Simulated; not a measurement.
# Li2N2P2Se8, a composed functional: a self-consistent calculation at fixed positions

Program: an electronic-structure code (development build), plane waves with its own PAW datasets. The cell is a known structure type with other elements put in, at an estimated volume. It was generated, and needn't be a real material.

## Input

Lengths are in Å, energies in eV and positions fractional. Keys for the starting density, mixing and convergence are left out.

```yaml
crystal:
  lattice:
    - [-9.879689, 0.0, 0.0]
    - [0.0, -4.872384, 3.037299]
    - [0.0, 4.872384, 3.037299]
  atoms:
    - { symbol: Li, position: [0.5, 0.608, 0.608] }
    - { symbol: Li, position: [0.0, 0.608, 0.608] }
    - { symbol: "N", position: [0.5, 0.1139, 0.1139] }
    - { symbol: "N", position: [0.0, 0.1139, 0.1139] }
    - { symbol: P, position: [0.25, 0.4124, 0.8548] }
    - { symbol: P, position: [0.75, 0.8548, 0.4124] }
    - { symbol: Se, position: [0.75, 0.9205, 0.7949] }
    - { symbol: Se, position: [0.25, 0.7949, 0.9205] }
    - { symbol: Se, position: [0.25, 0.4136, 0.2176] }
    - { symbol: Se, position: [0.75, 0.2176, 0.4136] }
    - { symbol: Se, position: [0.5797, 0.6631, 0.2139] }
    - { symbol: Se, position: [0.4203, 0.2139, 0.6631] }
    - { symbol: Se, position: [0.9203, 0.6631, 0.2139] }
    - { symbol: Se, position: [0.0797, 0.2139, 0.6631] }
kpoints:
  mp_grid: { grid: [2, 4, 4], shift: [0.5, 0.5, 0.5] }
magnetization:
  spin_polarized: false
scf:
  occupations: { method: fermi_dirac, width: 0.0133 }
  lower_state_search: "off"
hamiltonian:
  pseudopotentials: { kind: paw }
  xc: { exchange: pbe, correlation: pbe }
basis:
  ecutwfc: 420
```

## Result

- Free energy: -46430.4334 eV per cell, -3316.4595 eV per atom (its zero depends on the PAW datasets)
- Energy extrapolated to zero smearing: -46430.4300 eV per cell
- Valence electrons: 154
- k-points at the start of the run: 6
- Spin: not polarised

Electrons near each atom are the smooth valence density's integral over a sphere (radii in Å: Li 1.40, N 1.02, P 1.39, Se 1.40). The spheres may overlap, only waves up to 11 Å⁻¹ are summed, and the values aren't ionic charges.

| Atom | Electrons |
|---|---|
| Li 1 | 2.57 |
| Li 2 | 2.57 |
| N 3 | 4.12 |
| N 4 | 4.12 |
| P 5 | 6.03 |
| P 6 | 6.03 |
| Se 7 | 15.11 |
| Se 8 | 15.11 |
| Se 9 | 15.03 |
| Se 10 | 15.03 |
| Se 11 | 15.11 |
| Se 12 | 15.11 |
| Se 13 | 15.11 |
| Se 14 | 15.11 |

Long-wave Fourier components of the smooth valence density, as its integral over the cell times exp(-iG·r), in electrons:

| h k l | d, Å | Re | Im |
|---|---|---|---|
| 0 0 1 | 5.155 | 0.95 | -5.90 |
| 0 1 0 | 5.155 | 0.95 | -5.90 |
| 2 0 0 | 4.940 | -18.5 | 0.00 |
| 0 1 -1 | 4.872 | -16.4 | 0.00 |
| 1 0 1 | 4.570 | 14.8 | -17.0 |
| 1 0 -1 | 4.570 | -14.8 | -17.0 |
| 1 1 0 | 4.570 | -14.8 | 17.0 |
| 1 -1 0 | 4.570 | 14.8 | 17.0 |
| 1 1 -1 | 4.370 | 4.01 | 0.00 |
| 1 -1 1 | 4.370 | -4.01 | 0.00 |
| 2 0 1 | 3.567 | -6.82 | -3.98 |
| 2 0 -1 | 3.567 | -6.82 | 3.98 |
| 2 1 0 | 3.567 | -6.82 | -3.98 |
| 2 -1 0 | 3.567 | -6.82 | 3.98 |

This state isn't known to be the ground state.
